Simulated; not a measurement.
# Se8Nd4Cu4, a composed functional: a self-consistent calculation at fixed positions

Program: an electronic-structure code (development build), plane waves with its own PAW datasets. The cell is a slab in vacuum. It was generated, and needn't be a real material.

## Input

Lengths are in Å, energies in eV and positions fractional. Keys for the starting density, mixing and convergence are left out.

```yaml
crystal:
  lattice:
    - [7.338963, 0.0, 0.0]
    - [0.149372, -6.498646, 0.0]
    - [0.0, 0.0, 23.85758203]
  atoms:
    - { symbol: Se, position: [0.607012, 0.357489, 0.41506215] }
    - { symbol: Se, position: [0.092717, 0.559971, 0.4330776] }
    - { symbol: Se, position: [0.392637, 0.496748, 0.58016677] }
    - { symbol: Se, position: [0.877382, 0.296468, 0.55880011] }
    - { symbol: Nd, position: [0.079485, 0.697473, 0.54935965] }
    - { symbol: Nd, position: [0.543862, 0.089646, 0.5734493] }
    - { symbol: Nd, position: [0.965, 0.146699, 0.44428519] }
    - { symbol: Nd, position: [0.474658, 0.767381, 0.40480968] }
    - { symbol: Cu, position: [0.130675, 0.280416, 0.62525324] }
    - { symbol: Cu, position: [0.676115, 0.480218, 0.51771717] }
    - { symbol: Cu, position: [0.873452, 0.494753, 0.35628087] }
    - { symbol: Cu, position: [0.358344, 0.343847, 0.48089535] }
    - { symbol: Se, position: [0.247399, 0.919909, 0.63052146] }
    - { symbol: Se, position: [0.712449, 0.870935, 0.49418567] }
    - { symbol: Se, position: [0.774166, 0.785255, 0.64371913] }
    - { symbol: Se, position: [0.269133, 0.019096, 0.4891841] }
kpoints:
  mp_grid: { grid: [3, 3, 1], shift: [0.5, 0.0, 0.0] }
magnetization:
  spin_polarized: false
scf:
  occupations: { method: fermi_dirac }
  lower_state_search: "off"
hamiltonian:
  pseudopotentials: { kind: paw }
  xc: { exchange: b88, correlation: none }
efield:
  axis: 3
  dipole_correction: true
  amplitude: -0.294
basis:
  ecutwfc: 420
```

## Result

- Free energy: -98932.6062 eV per cell, -6183.2879 eV per atom (its zero depends on the PAW datasets)
- Energy extrapolated to zero smearing: -98931.6135 eV per cell
- Valence electrons: 260
- k-points at the start of the run: 5
- Spin: not polarised

Electrons near each atom are the smooth valence density's integral over a sphere (radii in Å: Se 1.40, Nd 1.40, Cu 1.40). The spheres may overlap, only waves up to 11 Å⁻¹ are summed, and the values aren't ionic charges.

| Atom | Electrons |
|---|---|
| Se 1 | 15.15 |
| Se 2 | 15.13 |
| Se 3 | 15.16 |
| Se 4 | 15.37 |
| Nd 5 | 11.58 |
| Nd 6 | 11.61 |
| Nd 7 | 11.61 |
| Nd 8 | 11.50 |
| Cu 9 | 18.28 |
| Cu 10 | 18.81 |
| Cu 11 | 18.22 |
| Cu 12 | 18.76 |
| Se 13 | 15.06 |
| Se 14 | 15.26 |
| Se 15 | 14.78 |
| Se 16 | 15.40 |

Long-wave Fourier components of the smooth valence density, as the integral over the cell of the density times exp(-iG·r), in electrons:

| h k l | d, Å | Re | Im |
|---|---|---|---|
| 0 0 1 | 23.858 | -222 | 17.8 |
| 0 0 2 | 11.929 | 129 | -23.6 |
| 0 0 3 | 7.952 | -33.9 | 14.1 |
| 1 0 0 | 7.337 | 1.55 | 1.93 |
| 1 0 1 | 7.013 | 21.4 | 1.23 |
| 1 0 -1 | 7.013 | -12.6 | -1.08 |
| 0 1 0 | 6.499 | -35.6 | -18.1 |
| 0 1 1 | 6.270 | 28.1 | 42.8 |
| 0 1 -1 | 6.270 | 31.5 | -3.66 |
| 1 0 2 | 6.250 | -38.5 | -5.56 |
| 1 0 -2 | 6.250 | 4.47 | -0.73 |
| 0 0 4 | 5.964 | -20.2 | 3.86 |
| 0 1 2 | 5.707 | -15.8 | -49.2 |
| 0 1 -2 | 5.707 | -15.4 | 7.06 |

This state isn't known to be the ground state. Spin polarisation was switched off, and a magnetic state may lie much lower.
